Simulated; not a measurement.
# La6Ge4N4, PBE: a self-consistent calculation at fixed positions

Program: an electronic-structure code (development build), plane waves with its own PAW datasets. The cell is a known structure type with other elements put in, then strained and with its atoms displaced. It was generated, and needn't be a real material.

## Input

Lengths are in Å, energies in eV and positions fractional. Keys for the starting density, mixing and convergence are left out.

```yaml
crystal:
  lattice:
    - [9.088734, -0.015088, 0.007955]
    - [-0.006487, 3.915376, -0.000138]
    - [-3.694938, 0.00583, 8.989949]
  atoms:
    - { symbol: La, position: [0.3086, 0.209721, 0.956471] }
    - { symbol: La, position: [0.672689, 0.710288, 0.053518] }
    - { symbol: La, position: [0.527222, 0.309047, 0.672557] }
    - { symbol: La, position: [0.473015, 0.734898, 0.32526] }
    - { symbol: La, position: [0.134251, 0.224823, 0.370935] }
    - { symbol: La, position: [0.88776, 0.827758, 0.623299] }
    - { symbol: Ge, position: [0.767025, 0.256154, 0.36364] }
    - { symbol: Ge, position: [0.262539, 0.685287, 0.647277] }
    - { symbol: Ge, position: [0.903807, 0.280214, 0.944589] }
    - { symbol: Ge, position: [0.05686, 0.778352, 0.070204] }
    - { symbol: "N", position: [0.692415, 0.214304, 0.522604] }
    - { symbol: "N", position: [0.329843, 0.754674, 0.498] }
    - { symbol: "N", position: [0.569508, 0.22172, 0.168433] }
    - { symbol: "N", position: [0.389922, 0.714867, 0.813108] }
kpoints:
  mp_grid: { grid: [2, 5, 2], shift: [0.0, 0.0, 0.0] }
magnetization:
  spin_polarized: false
scf:
  occupations: { method: gaussian, width: 0.0734 }
  lower_state_search: "off"
hamiltonian:
  pseudopotentials: { kind: paw }
  xc: pbe
basis:
  ecutwfc: 420
```

## Result

- Free energy: -56225.8738 eV per cell, -4016.1338 eV per atom (its zero depends on the PAW datasets)
- Energy extrapolated to zero smearing: -56225.8613 eV per cell
- Valence electrons: 142
- k-points at the start of the run: 12
- Spin: not polarised

Electrons near each atom are the smooth valence density's integral over a sphere (radii in Å: La 1.40, Ge 1.40, N 1.02). The spheres may overlap, only waves up to 11 Å⁻¹ are summed, and the values aren't ionic charges.

| Atom | Electrons |
|---|---|
| La 1 | 8.23 |
| La 2 | 8.22 |
| La 3 | 8.29 |
| La 4 | 8.27 |
| La 5 | 8.22 |
| La 6 | 8.29 |
| Ge 7 | 13.30 |
| Ge 8 | 14.53 |
| Ge 9 | 12.98 |
| Ge 10 | 12.97 |
| N 11 | 4.85 |
| N 12 | 4.94 |
| N 13 | 4.75 |
| N 14 | 5.11 |

Long-wave Fourier components of the smooth valence density, as its integral over the cell times exp(-iG·r), in electrons:

| h k l | d, Å | Re | Im |
|---|---|---|---|
| 0 0 1 | 8.993 | -1.54 | -0.62 |
| 1 0 0 | 8.409 | -1.34 | 0.72 |
| 1 0 -1 | 7.791 | 0.62 | 3.88 |
| 1 0 1 | 5.232 | 25.7 | -0.60 |
| 1 0 -2 | 4.793 | 25.3 | 3.49 |
| 2 0 -1 | 4.524 | 40.3 | 2.72 |
| 0 0 2 | 4.497 | 17.9 | -3.73 |
| 2 0 0 | 4.205 | -7.65 | 8.04 |
| 0 1 0 | 3.915 | -3.06 | -1.01 |
| 2 0 -2 | 3.896 | 9.65 | 8.96 |
| 0 1 -1 | 3.590 | 9.28 | 5.44 |
| 0 1 1 | 3.590 | -8.37 | -4.96 |
| 1 -1 0 | 3.554 | -21.6 | 3.32 |
| 1 1 0 | 3.545 | 31.5 | 0.54 |

This state isn't known to be the ground state.
